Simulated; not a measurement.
# Os2Ba2S6Y2, RPBE with spin-orbit coupling: a self-consistent calculation at fixed positions

Program: an electronic-structure code (development build), plane waves with its own PAW datasets. The cell is a known structure type with other elements put in, at an estimated volume. It was generated, and needn't be a real material.

## Input

Lengths are in Å, energies in eV and positions fractional. Keys for the starting density, mixing and convergence are left out.

```yaml
crystal:
  lattice:
    - [4.061313, 0.0, 0.0]
    - [2.030657, -6.785466, 0.0]
    - [0.0, 0.0, -10.415824]
  atoms:
    - { symbol: Os, position: [0.4673, 0.0654, 0.75] }
    - { symbol: Os, position: [0.5327, 0.9346, 0.25] }
    - { symbol: Ba, position: [0.74997, 0.50006, 0.75] }
    - { symbol: Ba, position: [0.25003, 0.49994, 0.25] }
    - { symbol: S, position: [0.3622, 0.2756, 0.94085] }
    - { symbol: S, position: [0.6378, 0.7244, 0.44085] }
    - { symbol: S, position: [0.6378, 0.7244, 0.05915] }
    - { symbol: S, position: [0.3622, 0.2756, 0.55915] }
    - { symbol: "Y", position: [0.0, 0.0, 0.0] }
    - { symbol: "Y", position: [0.0, 0.0, 0.5] }
    - { symbol: S, position: [0.07094, 0.85812, 0.75] }
    - { symbol: S, position: [0.92906, 0.14188, 0.25] }
kpoints:
  mp_grid: { grid: [5, 3, 2], shift: [0.0, 0.0, 0.5] }
magnetization:
  noncollinear: true
  spin_orbit: true
scf:
  occupations: { method: fermi_dirac, width: 0.0687 }
hamiltonian:
  pseudopotentials: { kind: paw_fr }
  xc: rpbe
basis:
  ecutwfc: 420
```

## Result

- Free energy: -47942.0264 eV per cell, -3995.1689 eV per atom (its zero depends on the PAW datasets)
- Energy extrapolated to zero smearing: -47941.9643 eV per cell
- Valence electrons: 110
- k-points at the start of the run: 8
- Spin: spinor wavefunctions, with every site's spin moment under 0.01 μB

Electrons near each atom are the smooth valence density's integral over a sphere (radii in Å: Os 1.40, Ba 1.40, S 1.32, Y 1.40). The spheres may overlap, only waves up to 11 Å⁻¹ are summed, and the values aren't ionic charges.

| Atom | Electrons |
|---|---|
| Os 1 | 14.73 |
| Os 2 | 14.73 |
| Ba 3 | 7.38 |
| Ba 4 | 7.38 |
| S 5 | 5.39 |
| S 6 | 5.39 |
| S 7 | 5.39 |
| S 8 | 5.39 |
| Y 9 | 8.85 |
| Y 10 | 8.85 |
| S 11 | 5.48 |
| S 12 | 5.48 |

Long-wave Fourier components of the smooth valence density, as its integral over the cell times exp(-iG·r), in electrons:

| h k l | d, Å | Re | Im |
|---|---|---|---|
| 0 1 0 | 6.785 | 31.9 | 0.00 |
| 0 1 1 | 5.685 | 10.3 | 0.00 |
| 0 1 -1 | 5.685 | -10.3 | 0.00 |
| 0 0 2 | 5.208 | -18.6 | 0.00 |
| 0 1 2 | 4.131 | -3.38 | 0.00 |
| 0 1 -2 | 4.131 | -3.38 | 0.00 |
| 1 0 0 | 3.891 | -11.6 | 0.00 |
| 1 1 0 | 3.891 | -11.6 | 0.00 |
| 1 0 1 | 3.645 | 1.97 | 0.00 |
| 1 0 -1 | 3.645 | -1.97 | 0.00 |
| 1 1 1 | 3.645 | -1.97 | 0.00 |
| 1 1 -1 | 3.645 | 1.97 | 0.00 |
| 0 2 0 | 3.393 | 20.6 | 0.00 |
| 0 2 1 | 3.226 | 7.04 | 0.00 |

This state isn't known to be the ground state.
